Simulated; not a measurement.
# Eu2S2, r2SCAN: a self-consistent calculation at fixed positions

Program: an electronic-structure code (development build), plane waves with its own PAW datasets. The cell is a known structure type with other elements put in, at an estimated volume. It was generated, and needn't be a real material.

## Input

Lengths are in Å, energies in eV and positions fractional. Keys for the starting density, mixing and convergence are left out.

```yaml
crystal:
  lattice:
    - [0.0, 5.653456, 5.653456]
    - [2.826728, 0.0, 2.826728]
    - [2.826728, 2.826728, 0.0]
  atoms:
    - { symbol: Eu, position: [0.25, 0.5, 0.5], spin: 7.0 }
    - { symbol: Eu, position: [0.75, 0.5, 0.5], spin: 7.0 }
    - { symbol: S, position: [0.0, 0.0, 0.0], spin: 0.0 }
    - { symbol: S, position: [0.5, 0.0, 0.0], spin: 0.0 }
kpoints:
  mp_grid: { grid: [3, 6, 6], shift: [0.5, 0.0, 0.0] }
magnetization:
  spin_polarized: true
scf:
  occupations: { method: gaussian, width: 0.0108 }
hamiltonian:
  pseudopotentials: { kind: paw }
  xc: r2scan
basis:
  ecutwfc: 500
```

## Result

- Free energy: -19381.6579 eV per cell, -4845.4145 eV per atom (its zero depends on the PAW datasets)
- Energy extrapolated to zero smearing: -19381.6579 eV per cell
- Valence electrons: 46
- k-points at the start of the run: 56 (the crystal's symmetry wasn't imposed)
- Spin: collinear
- Total spin moment of the cell: about 13.9 μB

Electrons near each atom are the smooth valence density's integral over a sphere (radii in Å: Eu 1.40, S 1.32). The spheres may overlap, only waves up to 11 Å⁻¹ are summed, and the values aren't ionic charges. The spin moments are the program's own, from other spheres that don't overlap.

| Atom | Electrons | Spin moment, μB |
|---|---|---|
| Eu 1 | 14.90 | 6.71 |
| Eu 2 | 14.90 | 6.71 |
| S 3 | 5.53 | -0.07 |
| S 4 | 5.53 | -0.07 |

Long-wave Fourier components of the smooth valence density, as its integral over the cell times exp(-iG·r), in electrons:

| h k l | d, Å | Re | Im |
|---|---|---|---|
| 0 0 1 | 3.264 | -14.7 | 0.00 |
| 0 1 0 | 3.264 | -14.7 | 0.00 |
| 2 0 0 | 3.264 | -14.7 | 0.00 |
| 2 1 1 | 3.264 | -14.7 | 0.00 |
| 0 1 1 | 2.827 | 23.4 | 0.00 |
| 2 0 1 | 2.827 | 23.4 | 0.00 |
| 2 1 0 | 2.827 | 23.4 | 0.00 |
| 0 1 -1 | 1.999 | 13.5 | 0.00 |
| 2 0 -1 | 1.999 | 13.5 | 0.00 |
| 2 1 2 | 1.999 | 13.5 | 0.00 |
| 2 2 1 | 1.999 | 13.5 | 0.00 |
| 2 -1 0 | 1.999 | 13.5 | 0.00 |
| 4 1 1 | 1.999 | 13.5 | 0.00 |
| 0 1 2 | 1.705 | -8.53 | 0.00 |

This state isn't known to be the ground state.
